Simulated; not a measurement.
# Pb2Sb6, PBE: a self-consistent calculation at fixed positions

Program: an electronic-structure code (development build), plane waves with its own PAW datasets. The cell is a known structure type with other elements put in, then strained and with its atoms displaced. It was generated, and needn't be a real material.

## Input

Lengths are in Å, energies in eV and positions fractional. Keys for the starting density, mixing and convergence are left out.

```yaml
crystal:
  lattice:
    - [5.785104, -0.055544, -0.080763]
    - [-0.055544, 5.990543, -0.040222]
    - [-0.080763, -0.040222, 5.915721]
  atoms:
    - { symbol: Pb, position: [0.971079, 0.038097, 0.995308] }
    - { symbol: Pb, position: [0.503469, 0.457906, 0.499356] }
    - { symbol: Sb, position: [0.250445, 0.001291, 0.502178] }
    - { symbol: Sb, position: [0.484855, 0.710564, 0.993059] }
    - { symbol: Sb, position: [0.745501, 0.002092, 0.51302] }
    - { symbol: Sb, position: [0.487997, 0.247133, 0.015216] }
    - { symbol: Sb, position: [0.013104, 0.506536, 0.762523] }
    - { symbol: Sb, position: [0.013244, 0.481992, 0.273038] }
kpoints:
  mp_grid: { grid: [3, 3, 3], shift: [0.5, 0.0, 0.5] }
magnetization:
  spin_polarized: false
scf:
  occupations: { method: fermi_dirac }
  lower_state_search: "off"
hamiltonian:
  pseudopotentials: { kind: paw }
  xc: pbe
basis:
  ecutwfc: 420
```

## Result

- Free energy: -62716.4281 eV per cell, -7839.5535 eV per atom (its zero depends on the PAW datasets)
- Energy extrapolated to zero smearing: -62716.3491 eV per cell
- Valence electrons: 118
- k-points at the start of the run: 14
- Spin: not polarised

Electrons near each atom are the smooth valence density's integral over a sphere (radii in Å: Pb 1.40, Sb 1.40). The spheres may overlap, only waves up to 11 Å⁻¹ are summed, and the values aren't ionic charges.

| Atom | Electrons |
|---|---|
| Pb 1 | 12.05 |
| Pb 2 | 12.07 |
| Sb 3 | 13.05 |
| Sb 4 | 13.03 |
| Sb 5 | 13.07 |
| Sb 6 | 13.10 |
| Sb 7 | 13.05 |
| Sb 8 | 13.06 |

Long-wave Fourier components of the smooth valence density, as its integral over the cell times exp(-iG·r), in electrons:

| h k l | d, Å | Re | Im |
|---|---|---|---|
| 0 1 0 | 5.989 | -2.73 | -7.38 |
| 0 0 1 | 5.914 | -0.86 | 0.94 |
| 1 0 0 | 5.783 | -0.57 | -1.93 |
| 0 1 -1 | 4.238 | -1.75 | -0.70 |
| 1 -1 0 | 4.200 | -1.66 | 3.74 |
| 1 0 -1 | 4.193 | -2.06 | -1.18 |
| 0 1 1 | 4.179 | -8.07 | 1.49 |
| 1 1 0 | 4.121 | -0.38 | 3.39 |
| 1 0 1 | 4.078 | -3.74 | 0.70 |
| 1 -1 -1 | 3.442 | 3.28 | 5.64 |
| 1 1 -1 | 3.429 | 4.32 | -2.28 |
| 1 -1 1 | 3.408 | 1.96 | 5.45 |
| 1 1 1 | 3.335 | 2.66 | -1.38 |
| 0 2 0 | 2.995 | 31.4 | -3.35 |

This state isn't known to be the ground state.
